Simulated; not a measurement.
# Er4Ge8Fe4, r2SCAN: a self-consistent calculation at fixed positions

Program: an electronic-structure code (development build), plane waves with its own PAW datasets. The cell is a known structure type with other elements put in, then strained and with its atoms displaced. It was generated, and needn't be a real material.

## Input

Lengths are in Å, energies in eV and positions fractional. Keys for the starting density, mixing and convergence are left out.

```yaml
crystal:
  lattice:
    - [0.015272, 8.614587, 0.00427]
    - [4.174511, 0.007453, 0.00851]
    - [2.078612, 4.307033, -7.987893]
  atoms:
    - { symbol: Er, position: [0.712127, 0.199618, 0.620221] }
    - { symbol: Er, position: [0.30151, 0.766772, 0.393416] }
    - { symbol: Er, position: [0.258475, 0.0928, 0.961982] }
    - { symbol: Er, position: [0.711264, 0.924316, 0.028859] }
    - { symbol: Ge, position: [0.388648, 0.238691, 0.622484] }
    - { symbol: Ge, position: [0.014768, 0.181715, 0.611203] }
    - { symbol: Ge, position: [0.650513, 0.785926, 0.363968] }
    - { symbol: Ge, position: [0.967647, 0.788735, 0.344487] }
    - { symbol: Ge, position: [0.896279, 0.352977, 0.188012] }
    - { symbol: Ge, position: [0.076455, 0.575795, 0.843445] }
    - { symbol: Ge, position: [0.573168, 0.531128, 0.828389] }
    - { symbol: Ge, position: [0.446427, 0.439247, 0.139728] }
    - { symbol: Fe, position: [0.611861, 0.381608, 0.302715] }
    - { symbol: Fe, position: [0.126454, 0.337295, 0.298717] }
    - { symbol: Fe, position: [0.375898, 0.698722, 0.759238] }
    - { symbol: Fe, position: [0.905711, 0.640063, 0.693466] }
kpoints:
  mp_grid: { grid: [3, 5, 3], shift: [0.5, 0.0, 0.5] }
magnetization:
  spin_polarized: false
scf:
  occupations: { method: fermi_dirac }
  lower_state_search: standard
hamiltonian:
  pseudopotentials: { kind: paw }
  xc: r2scan
basis:
  ecutwfc: 500
```

## Result

- Free energy: -100753.2929 eV per cell, -6297.0808 eV per atom (its zero depends on the PAW datasets)
- Energy extrapolated to zero smearing: -100752.4623 eV per cell
- Valence electrons: 264
- k-points at the start of the run: 23
- Spin: not polarised

Electrons near each atom are the smooth valence density's integral over a sphere (radii in Å: Er 1.40, Ge 1.40, Fe 1.40). The spheres may overlap, only waves up to 11 Å⁻¹ are summed, and the values aren't ionic charges.

| Atom | Electrons |
|---|---|
| Er 1 | 20.24 |
| Er 2 | 20.04 |
| Er 3 | 20.11 |
| Er 4 | 19.99 |
| Ge 5 | 13.14 |
| Ge 6 | 13.33 |
| Ge 7 | 13.58 |
| Ge 8 | 13.11 |
| Ge 9 | 13.12 |
| Ge 10 | 13.00 |
| Ge 11 | 13.50 |
| Ge 12 | 13.27 |
| Fe 13 | 16.58 |
| Fe 14 | 15.89 |
| Fe 15 | 16.29 |
| Fe 16 | 15.98 |

Long-wave Fourier components of the smooth valence density, as its integral over the cell times exp(-iG·r), in electrons:

| h k l | d, Å | Re | Im |
|---|---|---|---|
| 0 0 1 | 7.994 | -13.5 | 0.12 |
| 1 0 0 | 7.587 | -10.4 | 3.66 |
| 1 0 1 | 7.581 | -4.55 | -5.91 |
| 1 0 -1 | 4.534 | -13.8 | -3.62 |
| 1 0 2 | 4.530 | 27.0 | -8.69 |
| 2 0 1 | 4.307 | -32.0 | -2.25 |
| 0 1 0 | 4.043 | -20.4 | -3.73 |
| 0 1 1 | 4.035 | 1.99 | 3.63 |
| 0 0 2 | 3.997 | -32.5 | 10.0 |
| 2 0 0 | 3.793 | -8.80 | -2.04 |
| 2 0 2 | 3.790 | -3.35 | -14.0 |
| 1 1 1 | 3.762 | -26.7 | -1.49 |
| 1 -1 0 | 3.751 | 1.09 | 3.73 |
| 1 1 0 | 3.409 | 4.68 | -0.94 |

This state isn't known to be the ground state.
